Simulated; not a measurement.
# FeCl3Rb, PBE +U: a self-consistent calculation at fixed positions

Program: an electronic-structure code (development build), plane waves with its own PAW datasets. The cell is a known structure type with other elements put in, at an estimated volume. It was generated, and needn't be a real material.

## Input

Lengths are in Å, energies in eV and positions fractional. Keys for the starting density, mixing and convergence are left out.

```yaml
crystal:
  lattice:
    - [5.02072399, 0.0, 0.0]
    - [0.0, 5.02072399, 0.0]
    - [0.0, 0.0, 5.02072399]
  atoms:
    - { symbol: Fe, position: [0.0, 0.0, 0.0], spin: 4.0 }
    - { symbol: Cl, position: [0.5, 0.0, 0.0] }
    - { symbol: Cl, position: [0.0, 0.5, 0.0] }
    - { symbol: Cl, position: [0.0, 0.0, 0.5] }
    - { symbol: Rb, position: [0.5, 0.5, 0.5] }
kpoints:
  mp_grid: { grid: [4, 4, 4], shift: [0.0, 0.0, 0.0] }
magnetization:
  spin_polarized: true
scf:
  occupations: { method: fermi_dirac }
hamiltonian:
  pseudopotentials: { kind: paw }
  xc: pbe
  hubbard:
    projectors: all-electron-ortho-atomic
    sites: [{ species: Fe, l: d, u_eff: 4.34 }]
basis:
  ecutwfc: 420
```

## Result

- Free energy: -10991.5119 eV per cell, -2198.3024 eV per atom (its zero depends on the PAW datasets)
- Energy extrapolated to zero smearing: -10991.5119 eV per cell
- Valence electrons: 46
- k-points at the start of the run: 36 (the crystal's symmetry wasn't imposed)
- Spin: collinear
- Total spin moment of the cell: about 4.0 μB

Electrons near each atom are the smooth valence density's integral over a sphere (radii in Å: Fe 1.40, Cl 1.28, Rb 1.40). The spheres may overlap, only waves up to 11 Å⁻¹ are summed, and the values aren't ionic charges. The spin moments are the program's own, from other spheres that don't overlap.

| Atom | Electrons | Spin moment, μB |
|---|---|---|
| Fe 1 | 14.93 | 3.64 |
| Cl 2 | 6.26 | 0.05 |
| Cl 3 | 6.26 | 0.05 |
| Cl 4 | 6.26 | 0.04 |
| Rb 5 | 7.44 | 0.00 |

Eigenvalues of the Hubbard occupation matrices (spin up; spin down):

- Fe 1 3d: 0.99 0.99 1.00 1.00 1.00; 0.03 0.03 0.09 0.10 0.99

Long-wave Fourier components of the smooth valence density, as its integral over the cell times exp(-iG·r), in electrons:

| h k l | d, Å | Re | Im |
|---|---|---|---|
| 0 0 1 | 5.021 | 12.7 | 0.00 |
| 0 1 0 | 5.021 | 12.7 | 0.00 |
| 1 0 0 | 5.021 | 12.7 | 0.00 |
| 0 1 1 | 3.550 | 12.8 | 0.00 |
| 0 1 -1 | 3.550 | 12.8 | 0.00 |
| 1 0 1 | 3.550 | 12.8 | 0.00 |
| 1 0 -1 | 3.550 | 12.8 | 0.00 |
| 1 1 0 | 3.550 | 12.8 | 0.00 |
| 1 -1 0 | 3.550 | 12.9 | 0.00 |
| 1 1 1 | 2.899 | -3.07 | 0.00 |
| 1 1 -1 | 2.899 | -3.07 | 0.00 |
| 1 -1 1 | 2.899 | -2.97 | 0.00 |
| 1 -1 -1 | 2.899 | -2.97 | 0.00 |
| 0 0 2 | 2.510 | 21.0 | 0.00 |

This state isn't known to be the ground state.
